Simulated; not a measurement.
# SnB2O6Cd, a composed functional: a self-consistent calculation at fixed positions

Program: an electronic-structure code (development build), plane waves with its own PAW datasets. The cell is a known structure type with other elements put in, at an estimated volume, with no exact symmetry. It was generated, and needn't be a real material.

## Input

Lengths are in Å, energies in eV and positions fractional. Keys for the starting density, mixing and convergence are left out.

```yaml
crystal:
  lattice:
    - [2.3588085, 4.09999112, -0.02580844]
    - [-2.31557278, 4.07502891, -0.02842824]
    - [-2.32721467, 1.31691121, 4.88258529]
  atoms:
    - { symbol: Sn, position: [0.499018, 0.997285, 0.498939] }
    - { symbol: B, position: [0.267499, 0.458267, 0.814279] }
    - { symbol: B, position: [0.727873, 0.540447, 0.190524] }
    - { symbol: O, position: [0.527001, 0.236105, 0.737614] }
    - { symbol: O, position: [0.230412, 0.781143, 0.736781] }
    - { symbol: O, position: [0.974853, 0.495982, 0.735079] }
    - { symbol: O, position: [0.478825, 0.76, 0.266123] }
    - { symbol: O, position: [0.759445, 0.212448, 0.264186] }
    - { symbol: O, position: [0.025258, 0.497144, 0.263732] }
    - { symbol: Cd, position: [0.00438, 0.00276, 0.002806] }
kpoints:
  mp_grid: { grid: [5, 5, 4], shift: [0.0, 0.0, 0.0] }
magnetization:
  spin_polarized: false
scf:
  occupations: { method: fermi_dirac }
  lower_state_search: "off"
hamiltonian:
  pseudopotentials: { kind: paw }
  xc: { exchange: { rpbe: 0.81, pbe: 0.19 }, correlation: lda }
basis:
  ecutwfc: 420
```

## Result

- Free energy: -18184.5569 eV per cell, -1818.4557 eV per atom (its zero depends on the PAW datasets)
- Energy extrapolated to zero smearing: -18184.5569 eV per cell
- Valence electrons: 76
- k-points at the start of the run: 51
- Spin: not polarised

Electrons near each atom are the smooth valence density's integral over a sphere (radii in Å: Sn 1.40, B 1.15, O 0.95, Cd 1.40). The spheres may overlap, only waves up to 11 Å⁻¹ are summed, and the values aren't ionic charges.

| Atom | Electrons |
|---|---|
| Sn 1 | 12.47 |
| B 2 | 5.88 |
| B 3 | 5.85 |
| O 4 | 5.99 |
| O 5 | 6.03 |
| O 6 | 6.01 |
| O 7 | 6.04 |
| O 8 | 6.01 |
| O 9 | 6.00 |
| Cd 10 | 19.23 |

Long-wave Fourier components of the smooth valence density, as its integral over the cell times exp(-iG·r), in electrons:

| h k l | d, Å | Re | Im |
|---|---|---|---|
| 0 0 1 | 4.893 | 4.61 | -0.36 |
| 1 1 0 | 3.951 | 6.38 | -0.60 |
| 1 0 0 | 3.922 | 6.52 | -0.28 |
| 0 1 1 | 3.887 | 6.45 | -0.90 |
| 1 0 -1 | 3.572 | 14.2 | -0.60 |
| 1 1 1 | 3.550 | 14.0 | -0.41 |
| 0 1 0 | 3.550 | 14.0 | -0.28 |
| 1 1 -1 | 2.749 | 28.1 | -0.22 |
| 1 0 1 | 2.720 | 27.6 | -0.22 |
| 0 1 2 | 2.706 | 27.5 | -0.24 |
| 0 0 2 | 2.446 | -6.17 | -0.11 |
| 1 0 -2 | 2.389 | 4.15 | 0.22 |
| 0 1 -1 | 2.383 | 4.27 | -0.08 |
| 1 1 2 | 2.369 | 4.25 | -1.28 |

This state isn't known to be the ground state.
